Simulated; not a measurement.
# Rh6W2, PBE with spin-orbit coupling: a self-consistent calculation at fixed positions

Program: an electronic-structure code (development build), plane waves with its own PAW datasets. The cell is a known structure type with other elements put in, at an estimated volume. It was generated, and needn't be a real material.

## Input

Lengths are in Å, energies in eV and positions fractional. Keys for the starting density, mixing and convergence are left out.

```yaml
crystal:
  lattice:
    - [5.346882, 0.0, 0.0]
    - [-2.673441, 4.63054, 0.0]
    - [0.0, 0.0, 4.27089]
  atoms:
    - { symbol: Rh, position: [0.833, 0.666, 0.25], spin: 1, spin_axis: [0.0, 0.0, 1.0] }
    - { symbol: Rh, position: [0.167, 0.833, 0.75], spin: 1, spin_axis: [0.0, 0.0, 1.0] }
    - { symbol: Rh, position: [0.334, 0.167, 0.25], spin: 1, spin_axis: [0.0, 0.0, 1.0] }
    - { symbol: Rh, position: [0.167, 0.334, 0.75], spin: 1, spin_axis: [0.0, 0.0, 1.0] }
    - { symbol: Rh, position: [0.833, 0.167, 0.25], spin: 1, spin_axis: [0.0, 0.0, 1.0] }
    - { symbol: Rh, position: [0.666, 0.833, 0.75], spin: 1, spin_axis: [0.0, 0.0, 1.0] }
    - { symbol: W, position: [0.3333, 0.6667, 0.25], spin: 1, spin_axis: [0.0, 0.0, 1.0] }
    - { symbol: W, position: [0.6666, 0.3333, 0.75], spin: 1, spin_axis: [0.0, 0.0, 1.0] }
kpoints:
  mp_grid: { grid: [4, 4, 4], shift: [0.0, 0.0, 0.0] }
magnetization:
  noncollinear: true
  spin_orbit: true
scf:
  occupations: { method: gaussian, width: 0.0851 }
hamiltonian:
  pseudopotentials: { kind: paw_fr }
  xc: pbe
basis:
  ecutwfc: 420
```

## Result

- Free energy: -59248.7094 eV per cell, -7406.0887 eV per atom (its zero depends on the PAW datasets)
- Energy extrapolated to zero smearing: -59248.6944 eV per cell
- Valence electrons: 130
- k-points at the start of the run: 30
- Spin: spinor wavefunctions, with every site's spin moment under 0.01 μB

Electrons near each atom are the smooth valence density's integral over a sphere (radii in Å: Rh 1.40, W 1.40). The spheres may overlap, only waves up to 11 Å⁻¹ are summed, and the values aren't ionic charges.

| Atom | Electrons |
|---|---|
| Rh 1 | 16.78 |
| Rh 2 | 16.78 |
| Rh 3 | 16.78 |
| Rh 4 | 16.78 |
| Rh 5 | 16.78 |
| Rh 6 | 16.78 |
| W 7 | 12.72 |
| W 8 | 12.72 |

Long-wave Fourier components of the smooth valence density, as its integral over the cell times exp(-iG·r), in electrons:

| h k l | d, Å | Re | Im |
|---|---|---|---|
| 0 1 0 | 4.630 | 3.19 | 0.00 |
| 1 0 0 | 4.630 | 3.18 | 0.00 |
| 1 -1 0 | 4.630 | 3.18 | 0.00 |
| 0 1 1 | 3.139 | -6.05 | 0.00 |
| 0 1 -1 | 3.139 | 6.05 | 0.00 |
| 1 0 1 | 3.139 | 6.06 | 0.00 |
| 1 0 -1 | 3.139 | -6.06 | 0.00 |
| 1 -1 1 | 3.139 | -6.06 | 0.00 |
| 1 -1 -1 | 3.139 | 6.06 | 0.00 |
| 1 1 0 | 2.673 | -6.57 | 0.00 |
| 1 -2 0 | 2.673 | -6.57 | 0.00 |
| 2 -1 0 | 2.673 | -6.57 | 0.01 |
| 0 2 0 | 2.315 | -29.5 | 0.00 |
| 2 0 0 | 2.315 | -29.5 | 0.00 |

This state isn't known to be the ground state.
